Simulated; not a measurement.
# ZrCs2Cl6, PBE: a self-consistent calculation at fixed positions

Program: an electronic-structure code (development build), plane waves with its own PAW datasets. The cell matches entry 1010196 of the Crystallography Open Database, at 1.030 times its volume per atom.

## Input

Lengths are in Å, energies in eV and positions fractional. Keys for the starting density, mixing and convergence are left out.

```yaml
crystal:
  lattice:
    - [0.0, 5.254917, 5.254917]
    - [5.254917, 0.0, 5.254917]
    - [5.254917, 5.254917, 0.0]
  atoms:
    - { symbol: Zr, position: [0.0, 0.0, 0.0] }
    - { symbol: Cs, position: [0.25, 0.25, 0.25] }
    - { symbol: Cs, position: [0.75, 0.75, 0.75] }
    - { symbol: Cl, position: [0.765, 0.235, 0.235] }
    - { symbol: Cl, position: [0.235, 0.765, 0.235] }
    - { symbol: Cl, position: [0.235, 0.765, 0.765] }
    - { symbol: Cl, position: [0.765, 0.235, 0.765] }
    - { symbol: Cl, position: [0.235, 0.235, 0.765] }
    - { symbol: Cl, position: [0.765, 0.765, 0.235] }
kpoints:
  mp_grid: { grid: [3, 3, 3], shift: [0.0, 0.0, 0.0] }
magnetization:
  spin_polarized: false
scf:
  occupations: { method: fermi_dirac }
  lower_state_search: "off"
hamiltonian:
  pseudopotentials: { kind: paw }
  xc: pbe
basis:
  ecutwfc: 420
```

## Result

- Free energy: -22020.5383 eV per cell, -2446.7265 eV per atom (its zero depends on the PAW datasets)
- Energy extrapolated to zero smearing: -22020.5383 eV per cell
- Valence electrons: 72
- k-points at the start of the run: 4
- Spin: not polarised

Electrons near each atom are the smooth valence density's integral over a sphere (radii in Å: Zr 1.40, Cs 1.40, Cl 1.28). The spheres may overlap, only waves up to 11 Å⁻¹ are summed, and the values aren't ionic charges.

| Atom | Electrons |
|---|---|
| Zr 1 | 9.99 |
| Cs 2 | 6.68 |
| Cs 3 | 6.68 |
| Cl 4 | 6.24 |
| Cl 5 | 6.24 |
| Cl 6 | 6.24 |
| Cl 7 | 6.24 |
| Cl 8 | 6.24 |
| Cl 9 | 6.24 |

Long-wave Fourier components of the smooth valence density, as its integral over the cell times exp(-iG·r), in electrons:

| h k l | d, Å | Re | Im |
|---|---|---|---|
| 0 0 1 | 6.068 | 12.9 | 0.00 |
| 0 1 0 | 6.068 | 12.9 | 0.00 |
| 1 0 0 | 6.068 | 12.9 | 0.00 |
| 1 1 1 | 6.068 | 12.9 | 0.00 |
| 0 1 1 | 5.255 | 8.53 | 0.00 |
| 1 0 1 | 5.255 | 8.53 | 0.00 |
| 1 1 0 | 5.255 | 8.53 | 0.00 |
| 1 1 2 | 3.716 | 6.93 | 0.00 |
| 1 -1 0 | 3.716 | 6.93 | 0.00 |
| 0 1 -1 | 3.716 | 6.93 | 0.00 |
| 1 0 -1 | 3.716 | 6.93 | 0.00 |
| 1 2 1 | 3.716 | 6.93 | 0.00 |
| 2 1 1 | 3.716 | 6.93 | 0.00 |
| 1 -1 1 | 3.169 | 5.41 | 0.00 |

This state isn't known to be the ground state.
